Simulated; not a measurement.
# TiC, PBEsol: a self-consistent calculation at fixed positions

Program: an electronic-structure code (development build), plane waves with its own PAW datasets. The cell matches entry 1011320 of the Crystallography Open Database, at 0.857 times its volume per atom.

## Input

Lengths are in Å, energies in eV and positions fractional. Keys for the starting density, mixing and convergence are left out.

```yaml
crystal:
  lattice:
    - [0.0, 2.184296, 2.184296]
    - [2.184296, 0.0, 2.184296]
    - [2.184296, 2.184296, 0.0]
  atoms:
    - { symbol: Ti, position: [0.0, 0.0, 0.0] }
    - { symbol: C, position: [0.5, 0.5, 0.5] }
kpoints:
  mp_grid: { grid: [7, 7, 7], shift: [0.0, 0.0, 0.0] }
magnetization:
  spin_polarized: false
scf:
  occupations: { method: gaussian, width: 0.0147 }
  lower_state_search: "off"
hamiltonian:
  pseudopotentials: { kind: paw }
  xc: pbesol
basis:
  ecutwfc: 420
```

## Result

- Free energy: -2722.3675 eV per cell, -1361.1838 eV per atom (its zero depends on the PAW datasets)
- Energy extrapolated to zero smearing: -2722.3673 eV per cell
- Valence electrons: 16
- k-points at the start of the run: 20
- Spin: not polarised

Electrons near each atom are the smooth valence density's integral over a sphere (radii in Å: Ti 1.40, C 1.06). The spheres may overlap, only waves up to 11 Å⁻¹ are summed, and the values aren't ionic charges.

| Atom | Electrons |
|---|---|
| Ti 1 | 11.44 |
| C 2 | 3.86 |

Long-wave Fourier components of the smooth valence density, as its integral over the cell times exp(-iG·r), in electrons:

| h k l | d, Å | Re | Im |
|---|---|---|---|
| 0 1 0 | 2.522 | 4.31 | 0.00 |
| 1 0 0 | 2.522 | 4.31 | 0.00 |
| 1 1 1 | 2.522 | 4.31 | 0.00 |
| 0 0 1 | 2.522 | 4.31 | 0.00 |
| 0 1 1 | 2.184 | 6.79 | 0.00 |
| 1 0 1 | 2.184 | 6.79 | 0.00 |
| 1 1 0 | 2.184 | 6.79 | 0.00 |
| 1 -1 0 | 1.544 | 3.64 | 0.00 |
| 0 1 -1 | 1.544 | 3.64 | 0.00 |
| 1 0 -1 | 1.544 | 3.64 | 0.00 |
| 1 1 2 | 1.544 | 3.64 | 0.00 |
| 1 2 1 | 1.544 | 3.64 | 0.00 |
| 2 1 1 | 1.544 | 3.64 | 0.00 |
| 1 -1 1 | 1.317 | 1.98 | 0.00 |

This state isn't known to be the ground state.
